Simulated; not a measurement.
# W4Ge4, a composed functional: a self-consistent calculation at fixed positions

Program: an electronic-structure code (development build), plane waves with its own PAW datasets. The cell is disordered. It was generated, and needn't be a real material.

## Input

Lengths are in Å, energies in eV and positions fractional. Keys for the starting density, mixing and convergence are left out.

```yaml
crystal:
  lattice:
    - [4.010712, 0.234067, -0.344637]
    - [-0.143433, 5.352899, 1.542287]
    - [0.10727, -0.072752, 5.571112]
  atoms:
    - { symbol: W, position: [0.335589, 0.843385, 0.314393] }
    - { symbol: W, position: [0.198618, 0.070227, 0.686973] }
    - { symbol: W, position: [0.736482, 0.186802, 0.063483] }
    - { symbol: W, position: [0.646058, 0.705657, 0.962176] }
    - { symbol: Ge, position: [0.223806, 0.410774, 0.290298] }
    - { symbol: Ge, position: [0.584781, 0.413436, 0.611498] }
    - { symbol: Ge, position: [0.869496, 0.751416, 0.560704] }
    - { symbol: Ge, position: [0.211426, 0.420367, 0.885587] }
kpoints:
  mp_grid: { grid: [5, 4, 4], shift: [0.0, 0.5, 0.0] }
magnetization:
  spin_polarized: false
scf:
  occupations: { method: gaussian, width: 0.0246 }
  lower_state_search: "off"
hamiltonian:
  pseudopotentials: { kind: paw }
  xc:
    exchange: { pbe: { weight: 1.0, kappa: 1.262, mu: 0.2429 } }
    correlation: lda
basis:
  ecutwfc: 420
```

## Result

- Free energy: -59433.9537 eV per cell, -7429.2442 eV per atom (its zero depends on the PAW datasets)
- Energy extrapolated to zero smearing: -59433.9523 eV per cell
- Valence electrons: 112
- k-points at the start of the run: 40
- Spin: not polarised

Electrons near each atom are the smooth valence density's integral over a sphere (radii in Å: W 1.40, Ge 1.40). The spheres may overlap, only waves up to 11 Å⁻¹ are summed, and the values aren't ionic charges.

| Atom | Electrons |
|---|---|
| W 1 | 12.84 |
| W 2 | 12.73 |
| W 3 | 12.77 |
| W 4 | 12.68 |
| Ge 5 | 13.74 |
| Ge 6 | 14.01 |
| Ge 7 | 14.06 |
| Ge 8 | 14.16 |

Long-wave Fourier components of the smooth valence density, as its integral over the cell times exp(-iG·r), in electrons:

| h k l | d, Å | Re | Im |
|---|---|---|---|
| 0 1 0 | 5.374 | -13.6 | -1.40 |
| 0 0 1 | 5.362 | -1.95 | 6.97 |
| 0 1 1 | 4.426 | 0.59 | -12.0 |
| 1 0 0 | 4.022 | -6.10 | -8.24 |
| 0 1 -1 | 3.375 | -4.36 | -6.40 |
| 1 0 -1 | 3.333 | 3.83 | 1.59 |
| 1 1 0 | 3.260 | -5.99 | 4.15 |
| 1 -1 0 | 3.182 | 15.9 | 2.63 |
| 1 0 1 | 3.113 | -9.86 | 5.19 |
| 1 -1 -1 | 3.035 | -23.6 | 4.86 |
| 1 1 1 | 2.922 | -0.21 | -1.63 |
| 0 2 1 | 2.706 | 4.62 | -5.33 |
| 0 1 2 | 2.701 | -6.72 | 0.69 |
| 0 2 0 | 2.687 | -4.48 | 17.2 |

This state isn't known to be the ground state.
